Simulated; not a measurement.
# SrVO3, PBE +U: a self-consistent calculation at fixed positions

Program: an electronic-structure code (development build), plane waves with its own PAW datasets. The cell is strained, with displaced atoms. It was generated, and needn't be a real material.

## Input

Lengths are in Å, energies in eV and positions fractional. Keys for the starting density, mixing and convergence are left out.

```yaml
crystal:
  lattice:
    - [3.733338, 0.000536, 0.004508]
    - [0.000536, 3.745543, 0.018089]
    - [0.004508, 0.018089, 3.733321]
  atoms:
    - { symbol: Sr, position: [0.506532, 0.502297, 0.523212], spin: 0.0 }
    - { symbol: V, position: [0.001311, 0.001852, 0.005421], spin: 2.0 }
    - { symbol: O, position: [0.491781, 0.011263, 0.001063], spin: 0.0 }
    - { symbol: O, position: [0.983471, 0.504382, 0.008451], spin: 0.0 }
    - { symbol: O, position: [0.987953, 0.996766, 0.501403], spin: 0.0 }
kpoints:
  mp_grid: { grid: [5, 5, 5], shift: [0.0, 0.0, 0.0] }
magnetization:
  spin_polarized: true
scf:
  occupations: { method: tetrahedron }
hamiltonian:
  pseudopotentials: { kind: paw }
  xc: pbe
  hubbard:
    projectors: all-electron-ortho-atomic
    sites: [{ species: V, l: d, u_eff: 6.69 }]
basis:
  ecutwfc: 420
```

## Result

- Free energy: -8158.5699 eV per cell, -1631.7140 eV per atom (its zero depends on the PAW datasets)
- Valence electrons: 41
- k-points at the start of the run: 63
- Spin: collinear
- Total spin moment of the cell: about 1.0 μB

Electrons near each atom are the smooth valence density's integral over a sphere (radii in Å: Sr 1.40, V 1.40, O 0.95). The spheres may overlap, only waves up to 11 Å⁻¹ are summed, and the values aren't ionic charges. The spin moments are the program's own, from other spheres that don't overlap.

| Atom | Electrons | Spin moment, μB |
|---|---|---|
| Sr 1 | 8.20 | 0.00 |
| V 2 | 13.99 | 0.79 |
| O 3 | 5.85 | -0.02 |
| O 4 | 5.85 | -0.01 |
| O 5 | 5.85 | -0.01 |

Eigenvalues of the Hubbard occupation matrices (spin up; spin down):

- V 2 3d: 0.21 0.21 0.33 0.34 0.99; 0.12 0.16 0.16 0.30 0.31

Long-wave Fourier components of the smooth valence density, as its integral over the cell times exp(-iG·r), in electrons:

| h k l | d, Å | Re | Im |
|---|---|---|---|
| 0 1 0 | 3.745 | 8.46 | -0.14 |
| 1 0 0 | 3.733 | 8.46 | 0.81 |
| 0 0 1 | 3.733 | 8.53 | 0.28 |
| 0 1 1 | 2.657 | 7.19 | -1.01 |
| 1 1 0 | 2.644 | 7.20 | -0.21 |
| 1 -1 0 | 2.644 | 7.16 | -0.92 |
| 1 0 1 | 2.643 | 7.03 | -1.31 |
| 1 0 -1 | 2.637 | 7.15 | 0.66 |
| 0 1 -1 | 2.631 | 7.02 | 0.19 |
| 1 1 1 | 2.167 | -6.78 | -0.08 |
| 1 -1 -1 | 2.163 | -6.70 | -1.39 |
| 1 -1 1 | 2.152 | -6.78 | -0.55 |
| 1 1 -1 | 2.149 | -6.67 | -0.91 |
| 0 2 0 | 1.873 | 15.4 | -0.61 |

This state isn't known to be the ground state.
